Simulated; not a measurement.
# Pd3Tl3Hg3, PBE: a self-consistent calculation at fixed positions

Program: an electronic-structure code (development build), plane waves with its own PAW datasets. The cell is a known structure type with other elements put in, then strained and with its atoms displaced. It was generated, and needn't be a real material.

## Input

Lengths are in Å, energies in eV and positions fractional. Keys for the starting density, mixing and convergence are left out.

```yaml
crystal:
  lattice:
    - [3.667522, 6.590948, 0.140458]
    - [-3.93791, 6.747057, 0.316552]
    - [-0.087979, 0.131826, 3.908874]
  atoms:
    - { symbol: Pd, position: [0.975086, 0.998626, 0.500564] }
    - { symbol: Tl, position: [0.23464, 0.756175, 0.987145] }
    - { symbol: Tl, position: [0.768009, 0.036013, 0.056339] }
    - { symbol: Tl, position: [0.990587, 0.24722, 0.9425] }
    - { symbol: Hg, position: [0.604558, 0.417667, 0.492724] }
    - { symbol: Hg, position: [0.398843, 0.999142, 0.526747] }
    - { symbol: Hg, position: [0.979607, 0.612888, 0.486347] }
    - { symbol: Pd, position: [0.366593, 0.327476, 0.015845] }
    - { symbol: Pd, position: [0.709829, 0.652367, 0.964162] }
kpoints:
  mp_grid: { grid: [3, 3, 5], shift: [0.0, 0.5, 0.5] }
magnetization:
  spin_polarized: false
scf:
  occupations: { method: fermi_dirac }
  lower_state_search: "off"
hamiltonian:
  pseudopotentials: { kind: paw }
  xc: pbe
basis:
  ecutwfc: 420
```

## Result

- Free energy: -96689.2819 eV per cell, -10743.2535 eV per atom (its zero depends on the PAW datasets)
- Energy extrapolated to zero smearing: -96689.2337 eV per cell
- Valence electrons: 153
- k-points at the start of the run: 23
- Spin: not polarised

Electrons near each atom are the smooth valence density's integral over a sphere (radii in Å: Pd 1.40, Tl 1.40, Hg 1.40). The spheres may overlap, only waves up to 11 Å⁻¹ are summed, and the values aren't ionic charges.

| Atom | Electrons |
|---|---|
| Pd 1 | 17.73 |
| Tl 2 | 11.34 |
| Tl 3 | 11.65 |
| Tl 4 | 11.37 |
| Hg 5 | 18.54 |
| Hg 6 | 18.49 |
| Hg 7 | 18.57 |
| Pd 8 | 17.09 |
| Pd 9 | 17.17 |

Long-wave Fourier components of the smooth valence density, as its integral over the cell times exp(-iG·r), in electrons:

| h k l | d, Å | Re | Im |
|---|---|---|---|
| 0 1 0 | 6.709 | -0.49 | -0.55 |
| 1 1 0 | 6.654 | 3.98 | 2.26 |
| 1 0 0 | 6.490 | 3.68 | 9.43 |
| 0 0 1 | 3.899 | -6.21 | 3.06 |
| 1 2 0 | 3.896 | 15.2 | -14.3 |
| 1 -1 0 | 3.798 | 13.6 | -23.5 |
| 2 1 0 | 3.768 | 13.3 | 11.1 |
| 0 1 1 | 3.482 | -11.2 | -4.44 |
| 1 1 1 | 3.466 | 5.12 | -0.01 |
| 0 2 0 | 3.354 | 15.5 | -5.90 |
| 1 0 -1 | 3.349 | -8.42 | -1.65 |
| 1 0 1 | 3.335 | -5.84 | -1.36 |
| 2 2 0 | 3.327 | 16.6 | 9.75 |
| 1 1 -1 | 3.271 | -15.8 | 5.66 |

This state isn't known to be the ground state.
